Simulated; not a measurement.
# Ce4Sb4Au4, PBE: a self-consistent calculation at fixed positions

Program: an electronic-structure code (development build), plane waves with its own PAW datasets. The cell is strained, with displaced atoms. It was generated, and needn't be a real material.

## Input

Lengths are in Å, energies in eV and positions fractional. Keys for the starting density, mixing and convergence are left out.

```yaml
crystal:
  lattice:
    - [4.581185, -0.05794, -0.063201]
    - [-2.340765, 4.009681, 0.146044]
    - [-0.227856, 0.476429, 16.66691]
  atoms:
    - { symbol: Ce, position: [0.025122, 0.014006, 0.006943] }
    - { symbol: Ce, position: [0.01122, 0.010274, 0.494723] }
    - { symbol: Sb, position: [0.32821, 0.659426, 0.111246] }
    - { symbol: Sb, position: [0.677335, 0.326934, 0.609488] }
    - { symbol: Sb, position: [0.333014, 0.668372, 0.384629] }
    - { symbol: Sb, position: [0.650139, 0.329746, 0.887037] }
    - { symbol: Au, position: [0.681457, 0.340934, 0.158212] }
    - { symbol: Au, position: [0.362693, 0.664193, 0.659245] }
    - { symbol: Au, position: [0.677963, 0.342022, 0.341125] }
    - { symbol: Au, position: [0.363193, 0.683253, 0.838552] }
    - { symbol: Ce, position: [0.993642, 0.993286, 0.25151] }
    - { symbol: Ce, position: [0.99627, 0.997793, 0.751713] }
kpoints:
  mp_grid: { grid: [5, 5, 1], shift: [0.0, 0.5, 0.5] }
magnetization:
  spin_polarized: false
scf:
  occupations: { method: fermi_dirac }
  lower_state_search: "off"
hamiltonian:
  pseudopotentials: { kind: paw }
  xc: pbe
basis:
  ecutwfc: 420
```

## Result

- Free energy: -104847.0401 eV per cell, -8737.2533 eV per atom (its zero depends on the PAW datasets)
- Energy extrapolated to zero smearing: -104846.4874 eV per cell
- Valence electrons: 184
- k-points at the start of the run: 13
- Spin: not polarised

Electrons near each atom are the smooth valence density's integral over a sphere (radii in Å: Ce 1.40, Sb 1.40, Au 1.40). The spheres may overlap, only waves up to 11 Å⁻¹ are summed, and the values aren't ionic charges.

| Atom | Electrons |
|---|---|
| Ce 1 | 9.31 |
| Ce 2 | 9.31 |
| Sb 3 | 13.29 |
| Sb 4 | 13.23 |
| Sb 5 | 13.29 |
| Sb 6 | 13.25 |
| Au 7 | 17.98 |
| Au 8 | 17.97 |
| Au 9 | 18.00 |
| Au 10 | 18.00 |
| Ce 11 | 9.36 |
| Ce 12 | 9.36 |

Long-wave Fourier components of the smooth valence density, as its integral over the cell times exp(-iG·r), in electrons:

| h k l | d, Å | Re | Im |
|---|---|---|---|
| 0 0 1 | 16.642 | -0.10 | -0.95 |
| 0 0 2 | 8.321 | -21.1 | 0.14 |
| 0 0 3 | 5.547 | 0.00 | -2.60 |
| 0 0 4 | 4.160 | -51.9 | -3.56 |
| 1 -1 0 | 4.010 | -20.9 | 1.96 |
| 0 1 0 | 3.975 | -23.5 | 0.14 |
| 1 -1 -1 | 3.945 | 19.1 | -4.35 |
| 1 0 0 | 3.927 | -26.0 | 2.59 |
| 0 1 1 | 3.917 | -16.5 | 2.25 |
| 1 -1 1 | 3.853 | -17.9 | 1.82 |
| 1 0 1 | 3.827 | 14.7 | -7.61 |
| 0 1 -1 | 3.817 | 17.0 | -1.91 |
| 1 0 -1 | 3.817 | -16.3 | 4.75 |
| 1 -1 -2 | 3.688 | 4.86 | -2.82 |

This state isn't known to be the ground state.
